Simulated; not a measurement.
# Sb2YbMg2, r2SCAN: a self-consistent calculation at fixed positions

Program: an electronic-structure code (development build), plane waves with its own PAW datasets. The cell is strained, with displaced atoms. It was generated, and needn't be a real material.

## Input

Lengths are in Å, energies in eV and positions fractional. Keys for the starting density, mixing and convergence are left out.

```yaml
crystal:
  lattice:
    - [4.667693, -0.005498, -0.006179]
    - [-2.338608, 4.034335, 0.007637]
    - [-0.01002, 0.008515, 7.56956]
  atoms:
    - { symbol: Sb, position: [0.673606, 0.294848, 0.26679] }
    - { symbol: Sb, position: [0.314198, 0.670798, 0.771137] }
    - { symbol: Yb, position: [0.008967, 0.030454, 0.001437] }
    - { symbol: Mg, position: [0.602994, 0.324478, 0.660263] }
    - { symbol: Mg, position: [0.343423, 0.635017, 0.369278] }
kpoints:
  mp_grid: { grid: [5, 5, 3], shift: [0.5, 0.0, 0.0] }
magnetization:
  spin_polarized: false
scf:
  occupations: { method: fermi_dirac, width: 0.0564 }
  lower_state_search: standard
hamiltonian:
  pseudopotentials: { kind: paw }
  xc: r2scan
basis:
  ecutwfc: 500
```

## Result

- Free energy: -30660.9067 eV per cell, -6132.1813 eV per atom (its zero depends on the PAW datasets)
- Energy extrapolated to zero smearing: -30660.8996 eV per cell
- Valence electrons: 74
- k-points at the start of the run: 38
- Spin: not polarised

Electrons near each atom are the smooth valence density's integral over a sphere (radii in Å: Sb 1.40, Yb 1.40, Mg 1.40). The spheres may overlap, only waves up to 11 Å⁻¹ are summed, and the values aren't ionic charges.

| Atom | Electrons |
|---|---|
| Sb 1 | 13.30 |
| Sb 2 | 13.33 |
| Yb 3 | 21.99 |
| Mg 4 | 8.89 |
| Mg 5 | 8.89 |

Long-wave Fourier components of the smooth valence density, as its integral over the cell times exp(-iG·r), in electrons:

| h k l | d, Å | Re | Im |
|---|---|---|---|
| 0 0 1 | 7.569 | 11.4 | 0.78 |
| 1 -1 0 | 4.044 | 0.48 | 3.47 |
| 1 0 0 | 4.035 | -1.21 | -3.25 |
| 0 1 0 | 4.032 | 1.48 | -5.65 |
| 0 0 2 | 3.785 | -6.04 | 5.44 |
| 1 -1 -1 | 3.572 | 23.1 | 2.02 |
| 1 0 -1 | 3.563 | 14.2 | 0.11 |
| 0 1 1 | 3.562 | 13.7 | -2.87 |
| 1 -1 1 | 3.562 | 16.5 | 4.44 |
| 1 0 1 | 3.559 | 33.8 | -2.85 |
| 0 1 -1 | 3.555 | 31.3 | -0.09 |
| 1 -1 -2 | 2.768 | 40.1 | 7.36 |
| 0 1 2 | 2.763 | 12.2 | -3.51 |
| 1 0 -2 | 2.762 | 15.3 | -1.28 |

This state isn't known to be the ground state.
